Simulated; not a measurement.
# PrSi6, PBE: a self-consistent calculation at fixed positions

Program: an electronic-structure code (development build), plane waves with its own PAW datasets. The cell is a known structure type with other elements put in, then strained and with its atoms displaced. It was generated, and needn't be a real material.

## Input

Lengths are in Å, energies in eV and positions fractional. Keys for the starting density, mixing and convergence are left out.

```yaml
crystal:
  lattice:
    - [4.974945, -0.050132, 0.021889]
    - [-0.050132, 5.158246, -0.047213]
    - [0.021889, -0.047213, 5.065786]
  atoms:
    - { symbol: Pr, position: [0.003319, 0.031741, 0.020722] }
    - { symbol: Si, position: [0.200747, 0.471047, 0.540737] }
    - { symbol: Si, position: [0.442505, 0.190791, 0.538085] }
    - { symbol: Si, position: [0.749735, 0.534912, 0.504332] }
    - { symbol: Si, position: [0.477657, 0.848229, 0.548419] }
    - { symbol: Si, position: [0.468026, 0.544811, 0.286035] }
    - { symbol: Si, position: [0.488784, 0.523021, 0.802193] }
kpoints:
  mp_grid: { grid: [4, 4, 4], shift: [0.0, 0.5, 0.0] }
magnetization:
  spin_polarized: false
scf:
  occupations: { method: fermi_dirac }
  lower_state_search: "off"
hamiltonian:
  pseudopotentials: { kind: paw }
  xc: pbe
basis:
  ecutwfc: 420
```

## Result

- Free energy: -10730.9513 eV per cell, -1532.9930 eV per atom (its zero depends on the PAW datasets)
- Energy extrapolated to zero smearing: -10730.6337 eV per cell
- Valence electrons: 37
- k-points at the start of the run: 32
- Spin: not polarised

Electrons near each atom are the smooth valence density's integral over a sphere (radii in Å: Pr 1.40, Si 1.40). The spheres may overlap, only waves up to 11 Å⁻¹ are summed, and the values aren't ionic charges.

| Atom | Electrons |
|---|---|
| Pr 1 | 10.32 |
| Si 2 | 5.02 |
| Si 3 | 4.96 |
| Si 4 | 4.86 |
| Si 5 | 4.88 |
| Si 6 | 5.07 |
| Si 7 | 4.68 |

Long-wave Fourier components of the smooth valence density, as its integral over the cell times exp(-iG·r), in electrons:

| h k l | d, Å | Re | Im |
|---|---|---|---|
| 0 1 0 | 5.157 | 1.29 | -0.95 |
| 0 0 1 | 5.065 | -0.94 | 0.89 |
| 1 0 0 | 4.974 | -0.28 | -2.11 |
| 0 1 -1 | 3.647 | 8.42 | -0.38 |
| 1 -1 0 | 3.616 | 9.16 | 1.97 |
| 0 1 1 | 3.581 | 8.47 | -2.13 |
| 1 0 1 | 3.564 | 9.81 | -1.02 |
| 1 1 0 | 3.545 | 6.99 | -2.20 |
| 1 0 -1 | 3.534 | 8.98 | 2.18 |
| 1 -1 1 | 2.970 | 6.09 | 0.32 |
| 1 -1 -1 | 2.917 | 5.54 | 1.97 |
| 1 1 -1 | 2.914 | 7.22 | 0.20 |
| 1 1 1 | 2.896 | 6.59 | -2.04 |
| 0 2 0 | 2.578 | 6.17 | -2.25 |

This state isn't known to be the ground state.
